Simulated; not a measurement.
# CeAg2Si2, r2SCAN with spin-orbit coupling: a self-consistent calculation at fixed positions

Program: an electronic-structure code (development build), plane waves with its own PAW datasets. The cell is a known structure type with other elements put in, then strained and with its atoms displaced. It was generated, and needn't be a real material.

## Input

Lengths are in Å, energies in eV and positions fractional. Keys for the starting density, mixing and convergence are left out.

```yaml
crystal:
  lattice:
    - [0.011033, 4.338314, 0.045795]
    - [3.901713, 0.011033, -0.061502]
    - [2.030845, 2.11922, -5.229167]
  atoms:
    - { symbol: Ce, position: [0.966999, 0.996126, 0.98169], spin: 1, spin_axis: [0.33866, 0.3534, -0.87202] }
    - { symbol: Ag, position: [0.701664, 0.224113, 0.514966] }
    - { symbol: Ag, position: [0.227151, 0.757874, 0.521932] }
    - { symbol: Si, position: [0.406395, 0.449179, 0.198486] }
    - { symbol: Si, position: [0.638457, 0.656809, 0.705089] }
kpoints:
  mp_grid: { grid: [5, 5, 4], shift: [0.5, 0.0, 0.0] }
magnetization:
  noncollinear: true
  spin_orbit: true
scf:
  occupations: { method: fermi_dirac }
hamiltonian:
  pseudopotentials: { kind: paw_fr }
  xc: r2scan
basis:
  ecutwfc: 500
```

## Result

- Free energy: -23045.3525 eV per cell, -4609.0705 eV per atom (its zero depends on the PAW datasets)
- Energy extrapolated to zero smearing: -23045.3103 eV per cell
- Valence electrons: 58
- k-points at the start of the run: 100
- Spin: spinor wavefunctions
- Total spin moment of the cell: about (0.3, 0.3, -0.7) μB

Electrons near each atom are the smooth valence density's integral over a sphere (radii in Å: Ce 1.40, Ag 1.40, Si 1.40). The spheres may overlap, only waves up to 11 Å⁻¹ are summed, and the values aren't ionic charges. The spin moments are the program's own, under a smooth weight round each atom that overlaps its neighbours', so an atom can show some of a neighbour's spin and they needn't add up to the total.

| Atom | Electrons | Spin moment (x, y, z), μB |
|---|---|---|
| Ce 1 | 9.37 | 0.24, 0.26, -0.63 |
| Ag 2 | 18.69 | 0.00, 0.00, 0.00 |
| Ag 3 | 18.53 | 0.00, 0.00, 0.00 |
| Si 4 | 3.45 | 0.00, 0.00, 0.00 |
| Si 5 | 4.30 | 0.00, 0.00, 0.00 |

Long-wave Fourier components of the smooth valence density, as the integral over the cell of the density times exp(-iG·r), in electrons:

| h k l | d, Å | Re | Im |
|---|---|---|---|
| 0 0 1 | 5.219 | -24.0 | 4.81 |
| 1 0 0 | 4.036 | 1.32 | 1.32 |
| 1 0 1 | 3.975 | 6.66 | 2.06 |
| 0 1 1 | 3.690 | 0.23 | 1.15 |
| 0 1 0 | 3.618 | 6.46 | 1.25 |
| 1 1 1 | 2.909 | -17.9 | -2.87 |
| 1 -1 0 | 2.892 | -18.2 | -2.93 |
| 1 0 -1 | 2.743 | 6.07 | 0.38 |
| 1 0 2 | 2.686 | 1.45 | 2.08 |
| 0 1 2 | 2.636 | 7.81 | 0.61 |
| 0 0 2 | 2.609 | 24.0 | -5.27 |
| 1 -1 -1 | 2.570 | 24.5 | 6.40 |
| 0 1 -1 | 2.558 | 1.96 | -1.05 |
| 1 1 2 | 2.550 | 24.1 | 2.47 |

This state isn't known to be the ground state. An open f shell has many self-consistent states, and a run often ends in a higher one.
